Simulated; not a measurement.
# Ge8Pr4Ag4, a composed functional: a self-consistent calculation at fixed positions

Program: an electronic-structure code (development build), plane waves with its own PAW datasets. The cell is a known structure type with other elements put in, at an estimated volume. It was generated, and needn't be a real material.

## Input

Lengths are in Å, energies in eV and positions fractional. Keys for the starting density, mixing and convergence are left out.

```yaml
crystal:
  lattice:
    - [20.551155, 0.0, 0.0]
    - [0.0, 3.917134, 0.0]
    - [0.0, 0.0, 3.977111]
  atoms:
    - { symbol: Ge, position: [0.00161, 0.25, 0.2016] }
    - { symbol: Ge, position: [0.49839, 0.75, 0.7016] }
    - { symbol: Ge, position: [0.50161, 0.25, 0.2984] }
    - { symbol: Ge, position: [0.99839, 0.75, 0.7984] }
    - { symbol: Pr, position: [0.11571, 0.25, 0.7253] }
    - { symbol: Pr, position: [0.38429, 0.75, 0.2253] }
    - { symbol: Pr, position: [0.61571, 0.25, 0.7747] }
    - { symbol: Pr, position: [0.88429, 0.75, 0.2747] }
    - { symbol: Ag, position: [0.25021, 0.25, 0.2244] }
    - { symbol: Ag, position: [0.24979, 0.75, 0.7244] }
    - { symbol: Ag, position: [0.75021, 0.25, 0.2756] }
    - { symbol: Ag, position: [0.74979, 0.75, 0.7756] }
    - { symbol: Ge, position: [0.33884, 0.25, 0.7247] }
    - { symbol: Ge, position: [0.16116, 0.75, 0.2247] }
    - { symbol: Ge, position: [0.83884, 0.25, 0.7753] }
    - { symbol: Ge, position: [0.66116, 0.75, 0.2753] }
kpoints:
  mp_grid: { grid: [1, 5, 5], shift: [0.5, 0.5, 0.0] }
magnetization:
  spin_polarized: false
scf:
  occupations: { method: gaussian, width: 0.0295 }
  lower_state_search: standard
hamiltonian:
  pseudopotentials: { kind: paw }
  xc: { exchange: r2scan, correlation: pbe }
basis:
  ecutwfc: 500
```

## Result

- Free energy: -92624.2542 eV per cell, -5789.0159 eV per atom (its zero depends on the PAW datasets)
- Energy extrapolated to zero smearing: -92624.2478 eV per cell
- Valence electrons: 240
- k-points at the start of the run: 9
- Spin: not polarised

Electrons near each atom are the smooth valence density's integral over a sphere (radii in Å: Ge 1.40, Pr 1.40, Ag 1.40). The spheres may overlap, only waves up to 11 Å⁻¹ are summed, and the values aren't ionic charges.

| Atom | Electrons |
|---|---|
| Ge 1 | 13.02 |
| Ge 2 | 13.02 |
| Ge 3 | 13.02 |
| Ge 4 | 13.02 |
| Pr 5 | 10.44 |
| Pr 6 | 10.44 |
| Pr 7 | 10.44 |
| Pr 8 | 10.44 |
| Ag 9 | 18.30 |
| Ag 10 | 18.30 |
| Ag 11 | 18.30 |
| Ag 12 | 18.30 |
| Ge 13 | 13.16 |
| Ge 14 | 13.16 |
| Ge 15 | 13.16 |
| Ge 16 | 13.16 |

Long-wave Fourier components of the smooth valence density, as its integral over the cell times exp(-iG·r), in electrons:

| h k l | d, Å | Re | Im |
|---|---|---|---|
| 2 0 0 | 10.276 | -37.2 | 0.00 |
| 4 0 0 | 5.138 | 47.1 | 0.00 |
| 1 0 1 | 3.905 | 13.5 | 0.00 |
| 1 0 -1 | 3.905 | 13.5 | 0.00 |
| 2 0 1 | 3.709 | -11.0 | 0.00 |
| 2 0 -1 | 3.709 | 11.0 | 0.00 |
| 2 1 0 | 3.660 | 9.92 | 0.00 |
| 2 -1 0 | 3.660 | -9.92 | 0.00 |
| 3 0 1 | 3.439 | 8.26 | 0.00 |
| 3 0 -1 | 3.439 | 8.26 | 0.00 |
| 6 0 0 | 3.425 | 18.1 | 0.00 |
| 4 0 1 | 3.145 | 34.7 | 0.00 |
| 4 0 -1 | 3.145 | -34.7 | 0.00 |
| 4 1 0 | 3.115 | -38.6 | 0.00 |

This state isn't known to be the ground state.
